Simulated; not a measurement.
# Au5Ba, r2SCAN: a self-consistent calculation at fixed positions

Program: an electronic-structure code (development build), plane waves with its own PAW datasets. The cell matches entry 1510547 of the Crystallography Open Database, at 1.029 times its volume per atom.

## Input

Lengths are in Å, energies in eV and positions fractional. Keys for the starting density, mixing and convergence are left out.

```yaml
crystal:
  lattice:
    - [2.872614, 4.97551, 0.0]
    - [-2.872614, 4.97551, 0.0]
    - [0.0, 0.0, 4.586086]
  atoms:
    - { symbol: Au, position: [0.3333, 0.3334, 0.0] }
    - { symbol: Au, position: [0.6666, 0.6667, 0.0] }
    - { symbol: Ba, position: [0.0, 0.0, 0.0] }
    - { symbol: Au, position: [0.5, 0.5, 0.5] }
    - { symbol: Au, position: [0.5, 0.0, 0.5] }
    - { symbol: Au, position: [0.0, 0.5, 0.5] }
kpoints:
  mp_grid: { grid: [4, 4, 4], shift: [0.0, 0.0, 0.5] }
magnetization:
  spin_polarized: false
scf:
  occupations: { method: fermi_dirac }
  lower_state_search: "off"
hamiltonian:
  pseudopotentials: { kind: paw }
  xc: r2scan
basis:
  ecutwfc: 500
```

## Result

- Free energy: -71784.7521 eV per cell, -11964.1253 eV per atom (its zero depends on the PAW datasets)
- Energy extrapolated to zero smearing: -71784.6927 eV per cell
- Valence electrons: 105
- k-points at the start of the run: 14
- Spin: not polarised

Electrons near each atom are the smooth valence density's integral over a sphere (radii in Å: Au 1.40, Ba 1.40). The spheres may overlap, only waves up to 11 Å⁻¹ are summed, and the values aren't ionic charges.

| Atom | Electrons |
|---|---|
| Au 1 | 17.91 |
| Au 2 | 17.91 |
| Ba 3 | 7.37 |
| Au 4 | 17.88 |
| Au 5 | 17.88 |
| Au 6 | 17.88 |

Long-wave Fourier components of the smooth valence density, as its integral over the cell times exp(-iG·r), in electrons:

| h k l | d, Å | Re | Im |
|---|---|---|---|
| 0 1 0 | 4.976 | -25.2 | 0.00 |
| 1 0 0 | 4.976 | -25.2 | 0.00 |
| 1 1 0 | 4.976 | -25.2 | 0.00 |
| 0 0 1 | 4.586 | -9.25 | 0.00 |
| 0 1 1 | 3.372 | 4.12 | 0.00 |
| 0 1 -1 | 3.372 | 4.12 | 0.00 |
| 1 0 1 | 3.372 | 4.12 | 0.00 |
| 1 0 -1 | 3.372 | 4.12 | 0.00 |
| 1 1 1 | 3.372 | 4.13 | 0.00 |
| 1 1 -1 | 3.372 | 4.13 | 0.00 |
| 1 -1 0 | 2.873 | 14.3 | 0.01 |
| 1 2 0 | 2.873 | 14.3 | -0.01 |
| 2 1 0 | 2.873 | 14.3 | 0.01 |
| 0 2 0 | 2.488 | 21.5 | 0.01 |

This state isn't known to be the ground state.
